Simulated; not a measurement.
# Co10C4, PBE: a self-consistent calculation at fixed positions

Program: an electronic-structure code (development build), plane waves with its own PAW datasets. The cell is a known structure type with other elements put in, then strained and with its atoms displaced. It was generated, and needn't be a real material.

## Input

Lengths are in Å, energies in eV and positions fractional. Keys for the starting density, mixing and convergence are left out.

```yaml
crystal:
  lattice:
    - [-0.006511, 4.344822, -0.003467]
    - [5.546818, -2.180696, -0.011326]
    - [0.661566, 0.002846, -4.793891]
  atoms:
    - { symbol: Co, position: [0.180949, 0.211618, 0.556298] }
    - { symbol: Co, position: [0.994172, 0.797671, 0.940269] }
    - { symbol: Co, position: [0.813099, 0.811405, 0.426758] }
    - { symbol: Co, position: [0.015919, 0.202399, 0.073868] }
    - { symbol: Co, position: [0.775781, 0.427291, 0.694627] }
    - { symbol: Co, position: [0.376284, 0.541696, 0.802304] }
    - { symbol: Co, position: [0.186113, 0.563482, 0.307539] }
    - { symbol: Co, position: [0.608362, 0.457834, 0.170913] }
    - { symbol: Co, position: [0.603124, 0.006026, 0.77888] }
    - { symbol: Co, position: [0.413347, 0.983787, 0.250666] }
    - { symbol: C, position: [0.418145, 0.212607, 0.930811] }
    - { symbol: C, position: [0.197562, 0.808267, 0.572795] }
    - { symbol: C, position: [0.590143, 0.781483, 0.064327] }
    - { symbol: C, position: [0.803568, 0.218782, 0.406773] }
kpoints:
  mp_grid: { grid: [5, 4, 4], shift: [0.0, 0.0, 0.0] }
magnetization:
  spin_polarized: false
scf:
  occupations: { method: fermi_dirac }
  lower_state_search: "off"
hamiltonian:
  pseudopotentials: { kind: paw }
  xc: pbe
basis:
  ecutwfc: 420
```

## Result

- Free energy: -52260.2602 eV per cell, -3732.8757 eV per atom (its zero depends on the PAW datasets)
- Energy extrapolated to zero smearing: -52259.9186 eV per cell
- Valence electrons: 186
- k-points at the start of the run: 42
- Spin: not polarised

Electrons near each atom are the smooth valence density's integral over a sphere (radii in Å: Co 1.39, C 1.06). The spheres may overlap, only waves up to 11 Å⁻¹ are summed, and the values aren't ionic charges.

| Atom | Electrons |
|---|---|
| Co 1 | 17.73 |
| Co 2 | 17.78 |
| Co 3 | 17.76 |
| Co 4 | 17.87 |
| Co 5 | 17.83 |
| Co 6 | 17.91 |
| Co 7 | 17.77 |
| Co 8 | 18.03 |
| Co 9 | 18.18 |
| Co 10 | 18.32 |
| C 11 | 4.27 |
| C 12 | 4.14 |
| C 13 | 4.34 |
| C 14 | 4.14 |

Long-wave Fourier components of the smooth valence density, as its integral over the cell times exp(-iG·r), in electrons:

| h k l | d, Å | Re | Im |
|---|---|---|---|
| 0 1 0 | 5.490 | -5.20 | -0.69 |
| 0 0 1 | 4.792 | 4.38 | -2.11 |
| 1 -1 0 | 4.044 | 8.16 | 2.90 |
| 1 0 0 | 4.036 | -0.06 | 0.59 |
| 0 1 1 | 3.888 | 5.28 | -1.04 |
| 0 1 -1 | 3.385 | -5.17 | 3.12 |
| 1 0 1 | 3.170 | -13.3 | -1.15 |
| 1 -1 -1 | 3.170 | 1.63 | -2.89 |
| 1 -1 1 | 3.018 | -2.82 | -1.52 |
| 1 0 -1 | 3.010 | 6.68 | 5.31 |
| 1 -2 0 | 2.804 | -20.5 | 4.14 |
| 1 1 0 | 2.795 | -5.19 | 2.42 |
| 0 2 0 | 2.745 | 13.9 | 5.83 |
| 1 -2 -1 | 2.539 | -23.2 | 1.12 |

This state isn't known to be the ground state.
